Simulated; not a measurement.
# PbO8Cu6, a composed functional: a self-consistent calculation at fixed positions

Program: an electronic-structure code (development build), plane waves with its own PAW datasets. The cell is a slab in vacuum. It was generated, and needn't be a real material.

## Input

Lengths are in Å, energies in eV and positions fractional. Keys for the starting density, mixing and convergence are left out.

```yaml
crystal:
  lattice:
    - [6.031951, 0.0, 0.0]
    - [-0.08485, -6.320941, 0.0]
    - [0.0, 0.0, 19.69925512]
  atoms:
    - { symbol: Pb, position: [0.139587, 0.121537, 0.45330613] }
    - { symbol: O, position: [0.409127, 0.38583, 0.44157014] }
    - { symbol: O, position: [0.397946, 0.850293, 0.43619214] }
    - { symbol: O, position: [0.907661, 0.836298, 0.4314884] }
    - { symbol: O, position: [0.895099, 0.388104, 0.44757317] }
    - { symbol: O, position: [0.084389, 0.094758, 0.5685116] }
    - { symbol: O, position: [0.569984, 0.614233, 0.56377341] }
    - { symbol: O, position: [0.616622, 0.070079, 0.55912011] }
    - { symbol: O, position: [0.082027, 0.592496, 0.56016347] }
    - { symbol: Cu, position: [0.341088, 0.89602, 0.55958273] }
    - { symbol: Cu, position: [0.904049, 0.857346, 0.56504685] }
    - { symbol: Cu, position: [0.829033, 0.281292, 0.56552855] }
    - { symbol: Cu, position: [0.405853, 0.360065, 0.55407247] }
    - { symbol: Cu, position: [0.107707, 0.615544, 0.43757878] }
    - { symbol: Cu, position: [0.600902, 0.141028, 0.43739607] }
kpoints:
  mp_grid: { grid: [3, 3, 1], shift: [0.5, 0.5, 0.0] }
magnetization:
  spin_polarized: false
scf:
  occupations: { method: fermi_dirac, width: 0.1449 }
  lower_state_search: "off"
hamiltonian:
  pseudopotentials: { kind: paw }
  xc:
    exchange: { pbe: { weight: 1.0, kappa: 0.772, mu: 0.151 } }
    correlation: { pbe: { weight: 1.0, beta: 0.049 } }
efield:
  axis: 3
  dipole_correction: true
basis:
  ecutwfc: 420
```

## Result

- Free energy: -55883.4967 eV per cell, -3725.5664 eV per atom (its zero depends on the PAW datasets)
- Energy extrapolated to zero smearing: -55882.9939 eV per cell
- Valence electrons: 176
- k-points at the start of the run: 5
- Spin: not polarised

Electrons near each atom are the smooth valence density's integral over a sphere (radii in Å: Pb 1.40, O 0.95, Cu 1.40). The spheres may overlap, only waves up to 11 Å⁻¹ are summed, and the values aren't ionic charges.

| Atom | Electrons |
|---|---|
| Pb 1 | 12.04 |
| O 2 | 5.45 |
| O 3 | 5.37 |
| O 4 | 5.45 |
| O 5 | 5.46 |
| O 6 | 5.64 |
| O 7 | 5.39 |
| O 8 | 5.56 |
| O 9 | 5.39 |
| Cu 10 | 18.43 |
| Cu 11 | 18.67 |
| Cu 12 | 18.69 |
| Cu 13 | 18.42 |
| Cu 14 | 18.64 |
| Cu 15 | 18.29 |

Long-wave Fourier components of the smooth valence density, as the integral over the cell of the density times exp(-iG·r), in electrons:

| h k l | d, Å | Re | Im |
|---|---|---|---|
| 0 0 1 | 19.699 | -162 | 10.1 |
| 0 0 2 | 9.850 | 123 | -18.2 |
| 0 0 3 | 6.566 | -67.7 | 22.9 |
| 0 1 0 | 6.321 | 15.1 | -12.9 |
| 1 0 0 | 6.031 | 5.89 | -7.80 |
| 0 1 1 | 6.019 | -13.7 | 15.8 |
| 0 1 -1 | 6.019 | -13.6 | 8.90 |
| 1 0 1 | 5.767 | -9.25 | 7.07 |
| 1 0 -1 | 5.767 | -0.85 | 8.52 |
| 0 1 2 | 5.320 | 10.1 | -17.1 |
| 0 1 -2 | 5.320 | 9.48 | -4.62 |
| 1 0 2 | 5.144 | 10.2 | -5.95 |
| 1 0 -2 | 5.144 | -4.59 | -9.44 |
| 0 0 4 | 4.925 | 7.28 | -23.6 |

This state isn't known to be the ground state.
